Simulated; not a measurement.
# Ga4Te4In4, r2SCAN with spin-orbit coupling: a self-consistent calculation at fixed positions

Program: an electronic-structure code (development build), plane waves with its own PAW datasets. The cell is a known structure type with other elements put in, at an estimated volume. It was generated, and needn't be a real material.

## Input

Lengths are in Å, energies in eV and positions fractional. Keys for the starting density, mixing and convergence are left out.

```yaml
crystal:
  lattice:
    - [7.308902, 0.0, 0.0]
    - [0.0, 6.996672, 0.0]
    - [-3.457719, 0.0, 6.777378]
  atoms:
    - { symbol: Ga, position: [0.34, 0.3867, 0.6053] }
    - { symbol: Ga, position: [0.66, 0.8867, 0.8947] }
    - { symbol: Ga, position: [0.66, 0.6133, 0.3947] }
    - { symbol: Ga, position: [0.34, 0.1133, 0.1053] }
    - { symbol: Te, position: [0.8127, 0.3585, 0.0662] }
    - { symbol: Te, position: [0.1873, 0.8585, 0.4338] }
    - { symbol: Te, position: [0.1873, 0.6415, 0.9338] }
    - { symbol: Te, position: [0.8127, 0.1415, 0.5662] }
    - { symbol: In, position: [0.0378, 0.1956, 0.3896] }
    - { symbol: In, position: [0.9622, 0.6956, 0.1104] }
    - { symbol: In, position: [0.9622, 0.8044, 0.6104] }
    - { symbol: In, position: [0.0378, 0.3044, 0.8896] }
kpoints:
  mp_grid: { grid: [3, 3, 3], shift: [0.5, 0.0, 0.5] }
magnetization:
  noncollinear: true
  spin_orbit: true
scf:
  occupations: { method: cold, width: 0.1081 }
hamiltonian:
  pseudopotentials: { kind: paw_fr }
  xc: r2scan
basis:
  ecutwfc: 500
```

## Result

- Free energy: -65485.0484 eV per cell, -5457.0874 eV per atom (its zero depends on the PAW datasets)
- Energy extrapolated to zero smearing: -65485.0493 eV per cell
- Valence electrons: 168
- k-points at the start of the run: 10
- Spin: spinor wavefunctions, with every site's spin moment under 0.01 μB

Electrons near each atom are the smooth valence density's integral over a sphere (radii in Å: Ga 1.40, Te 1.40, In 1.40). The spheres may overlap, only waves up to 11 Å⁻¹ are summed, and the values aren't ionic charges.

| Atom | Electrons |
|---|---|
| Ga 1 | 11.75 |
| Ga 2 | 11.75 |
| Ga 3 | 11.75 |
| Ga 4 | 11.75 |
| Te 5 | 14.39 |
| Te 6 | 14.39 |
| Te 7 | 14.39 |
| Te 8 | 14.39 |
| In 9 | 11.93 |
| In 10 | 11.93 |
| In 11 | 11.93 |
| In 12 | 11.93 |

Long-wave Fourier components of the smooth valence density, as its integral over the cell times exp(-iG·r), in electrons:

| h k l | d, Å | Re | Im |
|---|---|---|---|
| 1 0 0 | 6.511 | 39.9 | 0.00 |
| 0 1 1 | 4.868 | -13.6 | 0.00 |
| 0 1 -1 | 4.868 | -13.6 | 0.00 |
| 1 1 0 | 4.766 | 3.00 | 0.00 |
| 1 -1 0 | 4.766 | -3.00 | 0.00 |
| 1 1 -1 | 4.704 | -4.28 | 0.00 |
| 1 -1 -1 | 4.704 | -4.28 | 0.00 |
| 1 0 -2 | 3.794 | 6.91 | 0.00 |
| 0 2 0 | 3.498 | -29.4 | 0.00 |
| 1 1 1 | 3.402 | -56.6 | 0.00 |
| 1 -1 1 | 3.402 | -56.6 | 0.00 |
| 0 0 2 | 3.389 | 43.6 | 0.00 |
| 1 1 -2 | 3.335 | -20.3 | 0.00 |
| 1 -1 -2 | 3.335 | 20.3 | 0.00 |

This state isn't known to be the ground state.
